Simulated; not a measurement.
# N6Mg6B2, RPBE: a self-consistent calculation at fixed positions

Program: an electronic-structure code (development build), plane waves with its own PAW datasets. The cell is strained, with displaced atoms. It was generated, and needn't be a real material.

## Input

Lengths are in Å, energies in eV and positions fractional. Keys for the starting density, mixing and convergence are left out.

```yaml
crystal:
  lattice:
    - [1.764898, 3.062843, 0.001192]
    - [-1.771736, 3.066796, -0.003134]
    - [0.019572, -0.005072, 15.982095]
  atoms:
    - { symbol: "N", position: [0.338847, 0.336654, 0.252708] }
    - { symbol: "N", position: [0.664856, 0.676251, 0.750413] }
    - { symbol: "N", position: [0.010055, 0.989889, 0.085787] }
    - { symbol: "N", position: [0.003369, 0.013534, 0.584198] }
    - { symbol: "N", position: [0.000384, 0.029091, 0.418854] }
    - { symbol: "N", position: [0.006423, 0.00856, 0.918211] }
    - { symbol: Mg, position: [0.323404, 0.355741, 0.12185] }
    - { symbol: Mg, position: [0.678667, 0.647028, 0.625753] }
    - { symbol: Mg, position: [0.33882, 0.322998, 0.3747] }
    - { symbol: Mg, position: [0.664813, 0.675579, 0.878987] }
    - { symbol: Mg, position: [0.028914, 0.000405, 0.251277] }
    - { symbol: Mg, position: [0.991538, 0.995223, 0.747721] }
    - { symbol: B, position: [0.014231, 0.999109, 0.996826] }
    - { symbol: B, position: [0.99545, 0.003286, 0.501724] }
kpoints:
  mp_grid: { grid: [6, 6, 2], shift: [0.0, 0.0, 0.0] }
magnetization:
  spin_polarized: false
scf:
  occupations: { method: fermi_dirac }
  lower_state_search: "off"
hamiltonian:
  pseudopotentials: { kind: paw }
  xc: rpbe
basis:
  ecutwfc: 420
```

## Result

- Free energy: -14197.8724 eV per cell, -1014.1337 eV per atom (its zero depends on the PAW datasets)
- Energy extrapolated to zero smearing: -14197.8724 eV per cell
- Valence electrons: 96
- k-points at the start of the run: 40
- Spin: not polarised

Electrons near each atom are the smooth valence density's integral over a sphere (radii in Å: N 1.02, Mg 1.40, B 1.15). The spheres may overlap, only waves up to 11 Å⁻¹ are summed, and the values aren't ionic charges.

| Atom | Electrons |
|---|---|
| N 1 | 4.99 |
| N 2 | 4.98 |
| N 3 | 5.10 |
| N 4 | 5.22 |
| N 5 | 5.20 |
| N 6 | 5.31 |
| Mg 7 | 9.47 |
| Mg 8 | 9.52 |
| Mg 9 | 9.55 |
| Mg 10 | 9.43 |
| Mg 11 | 9.59 |
| Mg 12 | 9.59 |
| B 13 | 4.47 |
| B 14 | 4.52 |

Long-wave Fourier components of the smooth valence density, as its integral over the cell times exp(-iG·r), in electrons:

| h k l | d, Å | Re | Im |
|---|---|---|---|
| 0 0 1 | 15.982 | 0.01 | 0.02 |
| 0 0 2 | 7.991 | -12.9 | -0.12 |
| 0 0 3 | 5.327 | 1.55 | 0.19 |
| 0 0 4 | 3.995 | -11.8 | 0.51 |
| 0 0 5 | 3.196 | -2.46 | 0.36 |
| 0 1 0 | 3.066 | 12.6 | -0.58 |
| 1 1 0 | 3.065 | 13.5 | -1.89 |
| 1 0 0 | 3.060 | 13.7 | -1.29 |
| 0 1 -1 | 3.013 | 23.1 | 1.70 |
| 1 1 -1 | 3.010 | -22.0 | 1.27 |
| 0 1 1 | 3.010 | -23.7 | 2.40 |
| 1 1 1 | 3.010 | 21.7 | 0.57 |
| 1 0 1 | 3.007 | -25.6 | -0.35 |
| 1 0 -1 | 3.005 | 25.1 | -1.15 |

This state isn't known to be the ground state.
